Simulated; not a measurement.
# Hg, r2SCAN: a self-consistent calculation at fixed positions

Program: an electronic-structure code (development build), plane waves with its own PAW datasets. The cell matches entry 1523182 of the Crystallography Open Database, at 0.966 times its volume per atom.

## Input

Lengths are in Å, energies in eV and positions fractional. Keys for the starting density, mixing and convergence are left out.

```yaml
crystal:
  lattice:
    - [1.70918088, 0.98679741, 2.20246095]
    - [-1.70918088, 0.98679741, 2.20246095]
    - [0.0, -1.97359481, 2.20246095]
  atoms:
    - { symbol: Hg, position: [0.0, 0.0, 0.0] }
kpoints:
  mp_grid: { grid: [7, 7, 7], shift: [0.0, 0.0, 0.0] }
magnetization:
  spin_polarized: false
scf:
  occupations: { method: cold, width: 0.094 }
  lower_state_search: "off"
hamiltonian:
  pseudopotentials: { kind: paw }
  xc: r2scan
basis:
  ecutwfc: 500
```

## Result

- Free energy: -13827.7203 eV per cell, -13827.7203 eV per atom (its zero depends on the PAW datasets)
- Energy extrapolated to zero smearing: -13827.7199 eV per cell
- Valence electrons: 20
- k-points at the start of the run: 44
- Spin: not polarised

Electrons near each atom are the smooth valence density's integral over a sphere (radii in Å: Hg 1.40). The spheres may overlap, only waves up to 11 Å⁻¹ are summed, and the values aren't ionic charges.

| Atom | Electrons |
|---|---|
| Hg 1 | 18.63 |

Long-wave Fourier components of the smooth valence density, as its integral over the cell times exp(-iG·r), in electrons:

| h k l | d, Å | Re | Im |
|---|---|---|---|
| 0 0 1 | 2.702 | 11.4 | 0.00 |
| 0 1 0 | 2.702 | 11.4 | 0.00 |
| 1 0 0 | 2.702 | 11.4 | 0.00 |
| 0 1 1 | 2.205 | 8.98 | 0.00 |
| 1 0 1 | 2.205 | 8.98 | 0.00 |
| 1 1 0 | 2.205 | 8.98 | 0.00 |
| 1 1 1 | 2.203 | 8.95 | 0.00 |
| 0 1 -1 | 1.709 | 5.84 | 0.00 |
| 1 0 -1 | 1.709 | 5.84 | 0.00 |
| 1 -1 0 | 1.709 | 5.84 | 0.00 |
| 1 1 -1 | 1.444 | 3.87 | 0.00 |
| 1 -1 1 | 1.444 | 3.87 | 0.00 |
| 1 -1 -1 | 1.444 | 3.87 | 0.00 |
| 1 1 2 | 1.442 | 3.89 | 0.00 |

This state isn't known to be the ground state.
